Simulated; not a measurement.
# Ca2H2Br2Cd3Zr, PBE: a self-consistent calculation at fixed positions

Program: an electronic-structure code (development build), plane waves with its own PAW datasets. The cell is a stack of two films. It was generated, and needn't be a real material.

## Input

Lengths are in Å, energies in eV and positions fractional. Keys for the starting density, mixing and convergence are left out.

```yaml
crystal:
  lattice:
    - [4.168567, 0.022366, -0.017875]
    - [-0.022662, -4.050297, 0.055972]
    - [-0.055324, -0.170968, 12.762397]
  atoms:
    - { symbol: Ca, position: [0.881838, 0.944017, 0.351822] }
    - { symbol: Ca, position: [0.375914, 0.444172, 0.200927] }
    - { symbol: H, position: [0.38448, 0.957889, 0.275574] }
    - { symbol: H, position: [0.8941, 0.448409, 0.27339] }
    - { symbol: Br, position: [0.886982, 0.941594, 0.094211] }
    - { symbol: Br, position: [0.389379, 0.44671, 0.460372] }
    - { symbol: Cd, position: [0.927525, 0.745883, 0.681522] }
    - { symbol: Cd, position: [0.927256, 0.241631, 0.876753] }
    - { symbol: Cd, position: [0.427942, 0.738601, 0.877147] }
    - { symbol: Zr, position: [0.424947, 0.24918, 0.678137] }
kpoints:
  mp_grid: { grid: [4, 5, 2], shift: [0.5, 0.5, 0.5] }
magnetization:
  spin_polarized: false
scf:
  occupations: { method: fermi_dirac }
  lower_state_search: "off"
hamiltonian:
  pseudopotentials: { kind: paw }
  xc: pbe
basis:
  ecutwfc: 420
```

## Result

- Free energy: -38184.4680 eV per cell, -3818.4468 eV per atom (its zero depends on the PAW datasets)
- Energy extrapolated to zero smearing: -38184.3835 eV per cell
- Valence electrons: 108
- k-points at the start of the run: 20
- Spin: not polarised

Electrons near each atom are the smooth valence density's integral over a sphere (radii in Å: Ca 1.40, H 0.66, Br 1.40, Cd 1.40, Zr 1.40). The spheres may overlap, only waves up to 11 Å⁻¹ are summed, and the values aren't ionic charges.

| Atom | Electrons |
|---|---|
| Ca 1 | 8.42 |
| Ca 2 | 8.43 |
| H 3 | 0.69 |
| H 4 | 0.69 |
| Br 5 | 6.08 |
| Br 6 | 6.11 |
| Cd 7 | 18.92 |
| Cd 8 | 18.75 |
| Cd 9 | 18.76 |
| Zr 10 | 9.90 |

Long-wave Fourier components of the smooth valence density, as its integral over the cell times exp(-iG·r), in electrons:

| h k l | d, Å | Re | Im |
|---|---|---|---|
| 0 0 1 | 12.758 | 10.7 | 31.3 |
| 0 0 2 | 6.379 | -21.1 | 15.8 |
| 0 0 3 | 4.253 | -0.81 | 13.5 |
| 1 0 0 | 4.168 | 7.53 | 3.36 |
| 0 1 0 | 4.049 | -0.68 | 8.19 |
| 1 0 -1 | 3.972 | 1.59 | -6.85 |
| 1 0 1 | 3.952 | -4.88 | 5.60 |
| 0 1 1 | 3.890 | -5.99 | -3.57 |
| 0 1 -1 | 3.829 | 8.46 | -1.96 |
| 1 0 -2 | 3.503 | -3.31 | 1.26 |
| 1 0 2 | 3.476 | -4.79 | -3.41 |
| 0 1 2 | 3.461 | 5.92 | -0.48 |
| 0 1 -2 | 3.377 | -2.85 | -8.79 |
| 0 0 4 | 3.190 | -33.7 | 23.3 |

This state isn't known to be the ground state.
